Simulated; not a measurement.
# Sn4F10O2, a composed functional: a self-consistent calculation at fixed positions

Program: an electronic-structure code (development build), plane waves with its own PAW datasets. The cell is strained, with displaced atoms. It was generated, and needn't be a real material.

## Input

Lengths are in Å, energies in eV and positions fractional. Keys for the starting density, mixing and convergence are left out.

```yaml
crystal:
  lattice:
    - [4.600887, 3.188346, 0.101656]
    - [4.490658, -3.036352, 0.064731]
    - [-1.0408, -3.168037, -7.281366]
  atoms:
    - { symbol: Sn, position: [0.683823, 0.03611, 0.668083] }
    - { symbol: Sn, position: [0.297102, 0.968951, 0.337005] }
    - { symbol: Sn, position: [0.998628, 0.510186, 0.509234] }
    - { symbol: Sn, position: [0.506736, 0.493798, 0.002884] }
    - { symbol: F, position: [0.77933, 0.270733, 0.507387] }
    - { symbol: F, position: [0.212738, 0.728986, 0.489041] }
    - { symbol: F, position: [0.142552, 0.393872, 0.755412] }
    - { symbol: F, position: [0.833388, 0.605593, 0.23726] }
    - { symbol: F, position: [0.120043, 0.872745, 0.800311] }
    - { symbol: F, position: [0.327606, 0.708118, 0.190082] }
    - { symbol: F, position: [0.937228, 0.106218, 0.196888] }
    - { symbol: F, position: [0.639549, 0.291278, 0.783075] }
    - { symbol: F, position: [0.654005, 0.811665, 0.85844] }
    - { symbol: F, position: [0.337124, 0.221292, 0.147952] }
    - { symbol: O, position: [0.698825, 0.77999, 0.512841] }
    - { symbol: O, position: [0.289185, 0.207646, 0.502137] }
kpoints:
  mp_grid: { grid: [4, 4, 3], shift: [0.0, 0.5, 0.5] }
magnetization:
  spin_polarized: false
scf:
  occupations: { method: fermi_dirac }
  lower_state_search: "off"
hamiltonian:
  pseudopotentials: { kind: paw }
  xc: { exchange: r2scan, correlation: pbesol }
basis:
  ecutwfc: 500
```

## Result

- Free energy: -33446.5439 eV per cell, -2090.4090 eV per atom (its zero depends on the PAW datasets)
- Energy extrapolated to zero smearing: -33446.5439 eV per cell
- Valence electrons: 138
- k-points at the start of the run: 24
- Spin: not polarised

Electrons near each atom are the smooth valence density's integral over a sphere (radii in Å: Sn 1.40, F 0.96, O 0.95). The spheres may overlap, only waves up to 11 Å⁻¹ are summed, and the values aren't ionic charges.

| Atom | Electrons |
|---|---|
| Sn 1 | 13.51 |
| Sn 2 | 13.51 |
| Sn 3 | 13.72 |
| Sn 4 | 11.92 |
| F 5 | 6.82 |
| F 6 | 6.86 |
| F 7 | 6.88 |
| F 8 | 6.79 |
| F 9 | 6.77 |
| F 10 | 6.82 |
| F 11 | 6.92 |
| F 12 | 6.93 |
| F 13 | 6.78 |
| F 14 | 6.75 |
| O 15 | 6.05 |
| O 16 | 6.04 |

Long-wave Fourier components of the smooth valence density, as its integral over the cell times exp(-iG·r), in electrons:

| h k l | d, Å | Re | Im |
|---|---|---|---|
| 0 0 1 | 7.243 | -19.8 | 1.27 |
| 1 0 -1 | 5.048 | 0.09 | 1.81 |
| 0 1 0 | 4.877 | -0.08 | 0.22 |
| 1 0 0 | 4.745 | -4.09 | -2.29 |
| 0 1 1 | 4.650 | -1.53 | 0.51 |
| 1 1 0 | 4.492 | -1.55 | -0.30 |
| 1 1 -1 | 4.107 | 42.2 | 2.55 |
| 1 0 -2 | 3.721 | -11.7 | 1.88 |
| 0 1 -1 | 3.628 | -11.8 | 0.05 |
| 0 0 2 | 3.622 | -3.04 | -4.08 |
| 1 1 1 | 3.581 | -3.78 | -2.00 |
| 1 0 1 | 3.377 | -32.7 | -2.39 |
| 0 1 2 | 3.360 | -33.3 | 4.40 |
| 1 -1 -1 | 3.111 | 39.1 | 6.23 |

This state isn't known to be the ground state.
